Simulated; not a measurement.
# CePd3B, PBE +U: a self-consistent calculation at fixed positions

Program: an electronic-structure code (development build), plane waves with its own PAW datasets. The cell matches entry 1511029 of the Crystallography Open Database, at 1.010 times its volume per atom.

## Input

Lengths are in Å, energies in eV and positions fractional. Keys for the starting density, mixing and convergence are left out.

```yaml
crystal:
  lattice:
    - [4.21920385, 0.0, 0.0]
    - [0.0, 4.21920385, 0.0]
    - [0.0, 0.0, 4.21920385]
  atoms:
    - { symbol: Ce, position: [0.0, 0.0, 0.0] }
    - { symbol: Pd, position: [0.0, 0.5, 0.5] }
    - { symbol: Pd, position: [0.5, 0.0, 0.5] }
    - { symbol: Pd, position: [0.5, 0.5, 0.0] }
    - { symbol: B, position: [0.5, 0.5, 0.5] }
kpoints:
  mp_grid: { grid: [4, 4, 4], shift: [0.5, 0.5, 0.5] }
magnetization:
  spin_polarized: true
scf:
  occupations: { method: fermi_dirac }
hamiltonian:
  pseudopotentials: { kind: paw }
  xc: pbe
  hubbard:
    projectors: all-electron-ortho-atomic
    sites: [{ species: Ce, l: f, u_eff: 5.46 }]
basis:
  ecutwfc: 420
```

## Result

- Free energy: -27651.3472 eV per cell, -5530.2694 eV per atom (its zero depends on the PAW datasets)
- Energy extrapolated to zero smearing: -27651.2742 eV per cell
- Valence electrons: 69
- k-points at the start of the run: 32 (the crystal's symmetry wasn't imposed)
- Spin: collinear
- Total spin moment of the cell: about 1.1 μB

Electrons near each atom are the smooth valence density's integral over a sphere (radii in Å: Ce 1.40, Pd 1.40, B 1.15). The spheres may overlap, only waves up to 11 Å⁻¹ are summed, and the values aren't ionic charges. The spin moments are the program's own, from other spheres that don't overlap.

| Atom | Electrons | Spin moment, μB |
|---|---|---|
| Ce 1 | 9.45 | 0.98 |
| Pd 2 | 17.64 | 0.01 |
| Pd 3 | 17.64 | 0.01 |
| Pd 4 | 17.64 | 0.01 |
| B 5 | 3.29 | 0.01 |

Eigenvalues of the Hubbard occupation matrices (spin up; spin down):

- Ce 1 4f: 0.01 0.01 0.01 0.01 0.01 0.01 0.99; 0.01 0.01 0.01 0.01 0.01 0.01 0.01

Long-wave Fourier components of the smooth valence density, as its integral over the cell times exp(-iG·r), in electrons:

| h k l | d, Å | Re | Im |
|---|---|---|---|
| 0 0 1 | 4.219 | -9.19 | 0.00 |
| 0 1 0 | 4.219 | -9.19 | 0.00 |
| 1 0 0 | 4.219 | -9.19 | 0.00 |
| 0 1 1 | 2.983 | -5.74 | 0.00 |
| 0 1 -1 | 2.983 | -5.74 | 0.00 |
| 1 0 1 | 2.983 | -5.73 | 0.00 |
| 1 0 -1 | 2.983 | -5.73 | 0.00 |
| 1 1 0 | 2.983 | -5.73 | 0.00 |
| 1 -1 0 | 2.983 | -5.73 | 0.00 |
| 1 1 1 | 2.436 | 30.7 | 0.00 |
| 1 1 -1 | 2.436 | 30.7 | 0.00 |
| 1 -1 1 | 2.436 | 30.7 | 0.00 |
| 1 -1 -1 | 2.436 | 30.7 | 0.00 |
| 0 0 2 | 2.110 | 26.4 | 0.00 |

This state isn't known to be the ground state. An open f shell has many self-consistent states, and a run often ends in a higher one.
